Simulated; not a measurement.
# SnCrAu, PBE: a self-consistent calculation at fixed positions

Program: an electronic-structure code (development build), plane waves with its own PAW datasets. The cell is disordered. It was generated, and needn't be a real material.

## Input

Lengths are in Å, energies in eV and positions fractional. Keys for the starting density, mixing and convergence are left out.

```yaml
crystal:
  lattice:
    - [3.932694, -0.226011, -0.640678]
    - [0.568946, 3.985055, -0.20426]
    - [-0.747033, 0.111915, 3.882672]
  atoms:
    - { symbol: Sn, position: [0.95739, 0.169747, 0.25149] }
    - { symbol: Cr, position: [0.341485, 0.93085, 0.894295] }
    - { symbol: Au, position: [0.5176, 0.532535, 0.463302] }
kpoints:
  mp_grid: { grid: [5, 5, 5], shift: [0.5, 0.0, 0.0] }
magnetization:
  spin_polarized: false
scf:
  occupations: { method: fermi_dirac }
  lower_state_search: "off"
hamiltonian:
  pseudopotentials: { kind: paw }
  xc: pbe
basis:
  ecutwfc: 420
```

## Result

- Free energy: -22548.5950 eV per cell, -7516.1983 eV per atom (its zero depends on the PAW datasets)
- Energy extrapolated to zero smearing: -22548.5008 eV per cell
- Valence electrons: 47
- k-points at the start of the run: 63
- Spin: not polarised

Electrons near each atom are the smooth valence density's integral over a sphere (radii in Å: Sn 1.40, Cr 1.40, Au 1.40). The spheres may overlap, only waves up to 11 Å⁻¹ are summed, and the values aren't ionic charges.

| Atom | Electrons |
|---|---|
| Sn 1 | 12.54 |
| Cr 2 | 13.31 |
| Au 3 | 18.01 |

Long-wave Fourier components of the smooth valence density, as its integral over the cell times exp(-iG·r), in electrons:

| h k l | d, Å | Re | Im |
|---|---|---|---|
| 0 1 0 | 4.013 | 0.83 | -1.27 |
| 1 0 0 | 3.734 | -10.2 | -4.84 |
| 0 0 1 | 3.712 | -5.08 | -6.17 |
| 1 0 -1 | 3.247 | 0.11 | 0.93 |
| 1 1 0 | 2.849 | 14.7 | -17.9 |
| 0 1 -1 | 2.750 | 24.9 | -2.85 |
| 0 1 1 | 2.701 | 8.05 | 4.48 |
| 1 1 -1 | 2.636 | -9.86 | 4.53 |
| 1 -1 0 | 2.631 | 4.74 | 3.47 |
| 1 -1 -1 | 2.425 | -23.5 | 3.57 |
| 1 0 1 | 2.272 | 10.7 | -12.3 |
| 1 1 1 | 2.009 | -7.48 | -8.78 |
| 0 2 0 | 2.007 | 8.05 | -2.17 |
| 2 0 -1 | 1.959 | -7.08 | 13.5 |

This state isn't known to be the ground state.
